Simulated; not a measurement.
# Rh4Cu4Ge4, r2SCAN: a self-consistent calculation at fixed positions

Program: an electronic-structure code (development build), plane waves with its own PAW datasets. The cell is a known structure type with other elements put in, at an estimated volume. It was generated, and needn't be a real material.

## Input

Lengths are in Å, energies in eV and positions fractional. Keys for the starting density, mixing and convergence are left out.

```yaml
crystal:
  lattice:
    - [6.522069, 0.0, 0.0]
    - [0.0, 3.921669, 0.0]
    - [0.0, 0.0, 6.251669]
  atoms:
    - { symbol: Rh, position: [0.63935, 0.25, 0.42977] }
    - { symbol: Rh, position: [0.86065, 0.75, 0.92977] }
    - { symbol: Rh, position: [0.13935, 0.25, 0.07023] }
    - { symbol: Rh, position: [0.36065, 0.75, 0.57023] }
    - { symbol: Cu, position: [0.98464, 0.25, 0.6748] }
    - { symbol: Cu, position: [0.51536, 0.75, 0.1748] }
    - { symbol: Cu, position: [0.48464, 0.25, 0.8252] }
    - { symbol: Cu, position: [0.01536, 0.75, 0.3252] }
    - { symbol: Ge, position: [0.30369, 0.25, 0.39051] }
    - { symbol: Ge, position: [0.19631, 0.75, 0.89051] }
    - { symbol: Ge, position: [0.80369, 0.25, 0.10949] }
    - { symbol: Ge, position: [0.69631, 0.75, 0.60949] }
kpoints:
  mp_grid: { grid: [3, 5, 3], shift: [0.5, 0.5, 0.5] }
magnetization:
  spin_polarized: false
scf:
  occupations: { method: fermi_dirac }
  lower_state_search: "off"
hamiltonian:
  pseudopotentials: { kind: paw }
  xc: r2scan
basis:
  ecutwfc: 500
```

## Result

- Free energy: -69396.9080 eV per cell, -5783.0757 eV per atom (its zero depends on the PAW datasets)
- Energy extrapolated to zero smearing: -69396.8584 eV per cell
- Valence electrons: 200
- k-points at the start of the run: 12
- Spin: not polarised

Electrons near each atom are the smooth valence density's integral over a sphere (radii in Å: Rh 1.40, Cu 1.40, Ge 1.40). The spheres may overlap, only waves up to 11 Å⁻¹ are summed, and the values aren't ionic charges.

| Atom | Electrons |
|---|---|
| Rh 1 | 17.04 |
| Rh 2 | 17.04 |
| Rh 3 | 17.04 |
| Rh 4 | 17.04 |
| Cu 5 | 18.49 |
| Cu 6 | 18.49 |
| Cu 7 | 18.49 |
| Cu 8 | 18.49 |
| Ge 9 | 13.96 |
| Ge 10 | 13.96 |
| Ge 11 | 13.96 |
| Ge 12 | 13.96 |

Long-wave Fourier components of the smooth valence density, as its integral over the cell times exp(-iG·r), in electrons:

| h k l | d, Å | Re | Im |
|---|---|---|---|
| 1 0 1 | 4.513 | 13.4 | 0.00 |
| 1 0 -1 | 4.513 | 13.4 | 0.00 |
| 0 1 1 | 3.322 | 8.30 | 0.00 |
| 0 1 -1 | 3.322 | -8.30 | 0.00 |
| 2 0 0 | 3.261 | 19.4 | 0.00 |
| 0 0 2 | 3.126 | 1.07 | 0.00 |
| 1 1 1 | 2.960 | -4.16 | 0.00 |
| 1 1 -1 | 2.960 | -4.16 | 0.00 |
| 1 -1 1 | 2.960 | 4.16 | 0.00 |
| 1 -1 -1 | 2.960 | 4.16 | 0.00 |
| 2 0 1 | 2.891 | -12.4 | 0.00 |
| 2 0 -1 | 2.891 | 12.4 | 0.00 |
| 1 0 2 | 2.819 | 14.8 | 0.00 |
| 1 0 -2 | 2.819 | -14.8 | 0.00 |

This state isn't known to be the ground state.
